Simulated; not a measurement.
# Al2Ag2, a composed functional: a self-consistent calculation at fixed positions

Program: an electronic-structure code (development build), plane waves with its own PAW datasets. The cell is strained, with displaced atoms. It was generated, and needn't be a real material.

## Input

Lengths are in Å, energies in eV and positions fractional. Keys for the starting density, mixing and convergence are left out.

```yaml
crystal:
  lattice:
    - [3.087613, 0.059112, -0.07592]
    - [-1.492614, 2.601381, 0.027131]
    - [-1.755393, 0.809763, 9.234787]
  atoms:
    - { symbol: Al, position: [0.375204, 0.46625, 0.125424] }
    - { symbol: Al, position: [0.482994, 0.329939, 0.848207] }
    - { symbol: Ag, position: [0.820123, 0.057255, 0.647088] }
    - { symbol: Ag, position: [0.044749, 0.813871, 0.401379] }
kpoints:
  mp_grid: { grid: [7, 7, 2], shift: [0.0, 0.5, 0.5] }
magnetization:
  spin_polarized: false
scf:
  occupations: { method: fermi_dirac }
  lower_state_search: "off"
hamiltonian:
  pseudopotentials: { kind: paw }
  xc: { exchange: { rpw86: 0.55, rpbe: 0.45 }, correlation: vwn5 }
basis:
  ecutwfc: 420
```

## Result

- Free energy: -16461.7163 eV per cell, -4115.4291 eV per atom (its zero depends on the PAW datasets)
- Energy extrapolated to zero smearing: -16461.6960 eV per cell
- Valence electrons: 44
- k-points at the start of the run: 49
- Spin: not polarised

Electrons near each atom are the smooth valence density's integral over a sphere (radii in Å: Al 1.40, Ag 1.40). The spheres may overlap, only waves up to 11 Å⁻¹ are summed, and the values aren't ionic charges.

| Atom | Electrons |
|---|---|
| Al 1 | 1.86 |
| Al 2 | 2.15 |
| Ag 3 | 18.27 |
| Ag 4 | 18.06 |

Long-wave Fourier components of the smooth valence density, as its integral over the cell times exp(-iG·r), in electrons:

| h k l | d, Å | Re | Im |
|---|---|---|---|
| 0 0 1 | 9.192 | -22.4 | 4.19 |
| 0 0 2 | 4.596 | 0.32 | -0.30 |
| 0 0 3 | 3.064 | 14.7 | -8.00 |
| 1 0 0 | 2.680 | 15.6 | 7.01 |
| 1 0 -1 | 2.678 | -2.01 | -1.21 |
| 0 1 0 | 2.619 | 14.7 | 6.22 |
| 1 -1 -1 | 2.614 | 13.9 | 2.39 |
| 0 1 1 | 2.580 | -0.77 | -0.29 |
| 1 -1 0 | 2.553 | 2.54 | -0.04 |
| 1 0 1 | 2.479 | -20.8 | -5.87 |
| 1 -1 -2 | 2.478 | -20.3 | -6.77 |
| 1 0 -2 | 2.475 | -9.98 | -8.98 |
| 0 1 -1 | 2.462 | -18.3 | -11.4 |
| 0 1 2 | 2.367 | -13.8 | -1.33 |

This state isn't known to be the ground state.
